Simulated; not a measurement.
# K4Ge2As4, LDA: a self-consistent calculation at fixed positions

Program: an electronic-structure code (development build), plane waves with its own PAW datasets. The cell is a known structure type with other elements put in, at an estimated volume, with no exact symmetry. It was generated, and needn't be a real material.

## Input

Lengths are in Å, energies in eV and positions fractional. Keys for the starting density, mixing and convergence are left out.

```yaml
crystal:
  lattice:
    - [-0.13360699, 0.04177372, 6.41612356]
    - [6.58703461, -3.56637121, 3.05003733]
    - [6.65238633, 3.43727961, -3.32125043]
  atoms:
    - { symbol: K, position: [0.343267, 0.018936, 0.699656] }
    - { symbol: K, position: [0.667729, 0.98349, 0.318703] }
    - { symbol: K, position: [0.160382, 0.686849, 0.021413] }
    - { symbol: K, position: [0.832916, 0.302502, 0.974689] }
    - { symbol: Ge, position: [0.245615, 0.514217, 0.493794] }
    - { symbol: Ge, position: [0.75181, 0.487646, 0.498849] }
    - { symbol: As, position: [0.340503, 0.77208, 0.43851] }
    - { symbol: As, position: [0.689812, 0.214605, 0.577545] }
    - { symbol: As, position: [0.180632, 0.433199, 0.780592] }
    - { symbol: As, position: [0.837677, 0.558502, 0.235549] }
kpoints:
  mp_grid: { grid: [4, 3, 3], shift: [0.5, 0.5, 0.5] }
magnetization:
  spin_polarized: false
scf:
  occupations: { method: fermi_dirac, width: 0.051 }
  lower_state_search: "off"
hamiltonian:
  pseudopotentials: { kind: paw }
  xc: lda
basis:
  ecutwfc: 420
```

## Result

- Free energy: -33514.9214 eV per cell, -3351.4921 eV per atom (its zero depends on the PAW datasets)
- Energy extrapolated to zero smearing: -33514.9213 eV per cell
- Valence electrons: 124
- k-points at the start of the run: 18
- Spin: not polarised

Electrons near each atom are the smooth valence density's integral over a sphere (radii in Å: K 1.40, Ge 1.40, As 1.40). The spheres may overlap, only waves up to 11 Å⁻¹ are summed, and the values aren't ionic charges.

| Atom | Electrons |
|---|---|
| K 1 | 7.82 |
| K 2 | 7.83 |
| K 3 | 7.82 |
| K 4 | 7.82 |
| Ge 5 | 13.15 |
| Ge 6 | 13.18 |
| As 7 | 14.14 |
| As 8 | 14.14 |
| As 9 | 14.08 |
| As 10 | 14.15 |

Long-wave Fourier components of the smooth valence density, as its integral over the cell times exp(-iG·r), in electrons:

| h k l | d, Å | Re | Im |
|---|---|---|---|
| 0 1 1 | 6.615 | 32.0 | 0.30 |
| 0 1 0 | 6.267 | -35.7 | -0.63 |
| 0 0 1 | 6.169 | -36.4 | 0.99 |
| 1 0 -1 | 5.865 | -0.03 | -0.94 |
| 1 1 0 | 5.679 | 2.08 | 0.41 |
| 1 0 0 | 4.771 | 0.81 | 0.81 |
| 1 1 -1 | 4.713 | -0.67 | 0.49 |
| 1 -1 -1 | 3.952 | 22.2 | -2.28 |
| 1 0 -2 | 3.870 | -18.7 | 0.11 |
| 1 2 0 | 3.807 | 16.4 | -0.91 |
| 1 1 1 | 3.792 | -20.3 | 3.14 |
| 0 2 1 | 3.770 | -23.7 | -0.16 |
| 0 1 2 | 3.706 | -23.3 | -0.61 |
| 1 -1 -2 | 3.705 | -1.53 | 1.89 |

This state isn't known to be the ground state.
